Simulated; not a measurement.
# KRbZn2Sb2, r2SCAN: a self-consistent calculation at fixed positions

Program: an electronic-structure code (development build), plane waves with its own PAW datasets. The cell is a crystal's, with a point defect. It was generated, and needn't be a real material.

## Input

Lengths are in Å, energies in eV and positions fractional. Keys for the starting density, mixing and convergence are left out.

```yaml
crystal:
  lattice:
    - [4.76725, -0.085233, 0.135462]
    - [-2.457439, 3.986241, -0.133268]
    - [0.313292, -0.17502, 10.80813]
  atoms:
    - { symbol: K, position: [0.016053, 0.011616, 0.012501] }
    - { symbol: Rb, position: [0.944624, 0.007721, 0.4718] }
    - { symbol: Zn, position: [0.252916, 0.622812, 0.741282] }
    - { symbol: Zn, position: [0.697288, 0.360124, 0.236335] }
    - { symbol: Sb, position: [0.320717, 0.685969, 0.236291] }
    - { symbol: Sb, position: [0.685165, 0.357632, 0.751284] }
kpoints:
  mp_grid: { grid: [5, 5, 2], shift: [0.5, 0.0, 0.0] }
magnetization:
  spin_polarized: false
scf:
  occupations: { method: fermi_dirac }
  lower_state_search: "off"
hamiltonian:
  pseudopotentials: { kind: paw }
  xc: r2scan
basis:
  ecutwfc: 500
```

## Result

- Free energy: -24472.1960 eV per cell, -4078.6993 eV per atom (its zero depends on the PAW datasets)
- Energy extrapolated to zero smearing: -24472.1898 eV per cell
- Valence electrons: 72
- k-points at the start of the run: 26
- Spin: not polarised

Electrons near each atom are the smooth valence density's integral over a sphere (radii in Å: K 1.40, Rb 1.40, Zn 1.40, Sb 1.40). The spheres may overlap, only waves up to 11 Å⁻¹ are summed, and the values aren't ionic charges.

| Atom | Electrons |
|---|---|
| K 1 | 7.82 |
| Rb 2 | 7.47 |
| Zn 3 | 11.24 |
| Zn 4 | 11.17 |
| Sb 5 | 13.21 |
| Sb 6 | 13.21 |

Long-wave Fourier components of the smooth valence density, as its integral over the cell times exp(-iG·r), in electrons:

| h k l | d, Å | Re | Im |
|---|---|---|---|
| 0 0 1 | 10.791 | 1.95 | -1.98 |
| 0 0 2 | 5.395 | -32.4 | -3.68 |
| 1 -1 0 | 4.139 | -12.8 | -0.68 |
| 1 0 0 | 4.012 | -0.90 | 0.94 |
| 1 -1 1 | 3.952 | 3.45 | -3.59 |
| 0 1 0 | 3.940 | -12.3 | 0.15 |
| 1 0 1 | 3.800 | -0.53 | 0.01 |
| 1 -1 -1 | 3.782 | -2.35 | -1.80 |
| 0 1 -1 | 3.739 | -3.93 | 4.22 |
| 1 0 -1 | 3.722 | 1.08 | -3.70 |
| 0 1 1 | 3.664 | 4.16 | -4.93 |
| 0 0 3 | 3.597 | -2.37 | -4.41 |
| 1 -1 2 | 3.393 | 31.5 | 7.22 |
| 1 0 2 | 3.269 | 18.4 | 3.02 |

This state isn't known to be the ground state.
